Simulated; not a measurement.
# LuH2, r2SCAN: a self-consistent calculation at fixed positions

Program: an electronic-structure code (development build), plane waves with its own PAW datasets. The cell is a slab in vacuum. It was generated, and needn't be a real material.

## Input

Lengths are in Å, energies in eV and positions fractional. Keys for the starting density, mixing and convergence are left out.

```yaml
crystal:
  lattice:
    - [3.597213, 0.0, 0.0]
    - [1.827257, -3.144197, 0.0]
    - [0.0, 0.0, 18.4420445]
  atoms:
    - { symbol: Lu, position: [0.153419, 0.170574, 0.49950797] }
    - { symbol: H, position: [0.496494, 0.500584, 0.53909666] }
    - { symbol: H, position: [0.85409, 0.822584, 0.46090335] }
kpoints:
  mp_grid: { grid: [6, 6, 1], shift: [0.5, 0.0, 0.0] }
magnetization:
  spin_polarized: false
scf:
  occupations: { method: fermi_dirac }
  lower_state_search: "off"
hamiltonian:
  pseudopotentials: { kind: paw }
  xc: r2scan
efield:
  axis: 3
  dipole_correction: true
  amplitude: -0.21
basis:
  ecutwfc: 500
```

## Result

- Free energy: -14776.0251 eV per cell, -4925.3417 eV per atom (its zero depends on the PAW datasets)
- Energy extrapolated to zero smearing: -14775.9898 eV per cell
- Valence electrons: 27
- k-points at the start of the run: 18
- Spin: not polarised

Electrons near each atom are the smooth valence density's integral over a sphere (radii in Å: Lu 1.40, H 0.66). The spheres may overlap, only waves up to 11 Å⁻¹ are summed, and the values aren't ionic charges.

| Atom | Electrons |
|---|---|
| Lu 1 | 22.78 |
| H 2 | 0.67 |
| H 3 | 0.68 |

Long-wave Fourier components of the smooth valence density, as its integral over the cell times exp(-iG·r), in electrons:

| h k l | d, Å | Re | Im |
|---|---|---|---|
| 0 0 1 | 18.442 | -26.6 | -0.06 |
| 0 0 2 | 9.221 | 25.5 | 0.12 |
| 0 0 3 | 6.147 | -23.8 | -0.19 |
| 0 0 4 | 4.611 | 21.8 | 0.25 |
| 0 0 5 | 3.688 | -19.8 | -0.30 |
| 0 1 0 | 3.144 | 7.88 | -14.6 |
| 1 1 0 | 3.135 | -7.35 | -14.8 |
| 1 0 0 | 3.110 | 9.57 | -13.6 |
| 0 1 1 | 3.099 | -7.73 | 14.2 |
| 0 1 -1 | 3.099 | -7.98 | 14.8 |
| 1 1 1 | 3.090 | 7.44 | 15.0 |
| 1 1 -1 | 3.090 | 7.19 | 14.4 |
| 0 0 6 | 3.074 | 17.8 | 0.34 |
| 1 0 1 | 3.067 | -9.41 | 13.2 |

This state isn't known to be the ground state.
